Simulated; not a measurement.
# Sc2P2O8, a composed functional: a self-consistent calculation at fixed positions

Program: an electronic-structure code (development build), plane waves with its own PAW datasets. The cell is strained, with displaced atoms. It was generated, and needn't be a real material.

## Input

Lengths are in Å, energies in eV and positions fractional. Keys for the starting density, mixing and convergence are left out.

```yaml
crystal:
  lattice:
    - [-3.457396, 3.309127, 2.798963]
    - [3.385374, -3.523385, 2.960381]
    - [3.492086, 3.558075, -3.042116]
  atoms:
    - { symbol: Sc, position: [0.901903, 0.143632, 0.772195] }
    - { symbol: Sc, position: [0.143247, 0.845907, 0.262887] }
    - { symbol: P, position: [0.603304, 0.3521, 0.261782] }
    - { symbol: P, position: [0.373363, 0.599943, 0.76626] }
    - { symbol: O, position: [0.282149, 0.19853, 0.071068] }
    - { symbol: O, position: [0.163187, 0.613397, 0.899455] }
    - { symbol: O, position: [0.607679, 0.18845, 0.406276] }
    - { symbol: O, position: [0.243367, 0.297794, 0.583186] }
    - { symbol: O, position: [0.783673, 0.805114, 0.950489] }
    - { symbol: O, position: [0.770952, 0.685586, 0.424814] }
    - { symbol: O, position: [0.334428, 0.769186, 0.534893] }
    - { symbol: O, position: [0.81613, 0.380649, 0.093157] }
kpoints:
  mp_grid: { grid: [4, 4, 4], shift: [0.0, 0.5, 0.0] }
magnetization:
  spin_polarized: false
scf:
  occupations: { method: fermi_dirac }
  lower_state_search: "off"
hamiltonian:
  pseudopotentials: { kind: paw }
  xc: { exchange: r2scan, correlation: pbesol }
basis:
  ecutwfc: 500
```

## Result

- Free energy: -10383.1154 eV per cell, -865.2596 eV per atom (its zero depends on the PAW datasets)
- Energy extrapolated to zero smearing: -10383.1154 eV per cell
- Valence electrons: 80
- k-points at the start of the run: 32
- Spin: not polarised

Electrons near each atom are the smooth valence density's integral over a sphere (radii in Å: Sc 1.40, P 1.39, O 0.95). The spheres may overlap, only waves up to 11 Å⁻¹ are summed, and the values aren't ionic charges.

| Atom | Electrons |
|---|---|
| Sc 1 | 9.42 |
| Sc 2 | 9.96 |
| P 3 | 10.65 |
| P 4 | 8.24 |
| O 5 | 6.10 |
| O 6 | 5.91 |
| O 7 | 6.11 |
| O 8 | 6.08 |
| O 9 | 5.73 |
| O 10 | 6.02 |
| O 11 | 5.73 |
| O 12 | 5.85 |

Long-wave Fourier components of the smooth valence density, as the integral over the cell of the density times exp(-iG·r), in electrons:

| h k l | d, Å | Re | Im |
|---|---|---|---|
| 0 0 1 | 4.875 | 0.15 | -2.29 |
| 1 -1 0 | 4.833 | -1.60 | -3.75 |
| 0 1 -1 | 4.569 | -4.12 | -0.89 |
| 1 0 -1 | 4.462 | 7.64 | -1.37 |
| 0 1 0 | 4.359 | 0.08 | -0.26 |
| 1 0 0 | 4.255 | 6.33 | -2.78 |
| 1 -1 -1 | 3.438 | 25.3 | -3.13 |
| 1 -1 1 | 3.427 | -22.4 | 4.53 |
| 1 1 -1 | 2.873 | -0.55 | 0.70 |
| 0 1 -2 | 2.803 | 6.05 | 1.15 |
| 1 0 -2 | 2.780 | 2.42 | -0.71 |
| 1 -2 1 | 2.761 | 5.74 | -1.21 |
| 1 -2 0 | 2.715 | 0.34 | 1.65 |
| 2 -1 -1 | 2.690 | -3.74 | -0.91 |

This state isn't known to be the ground state.
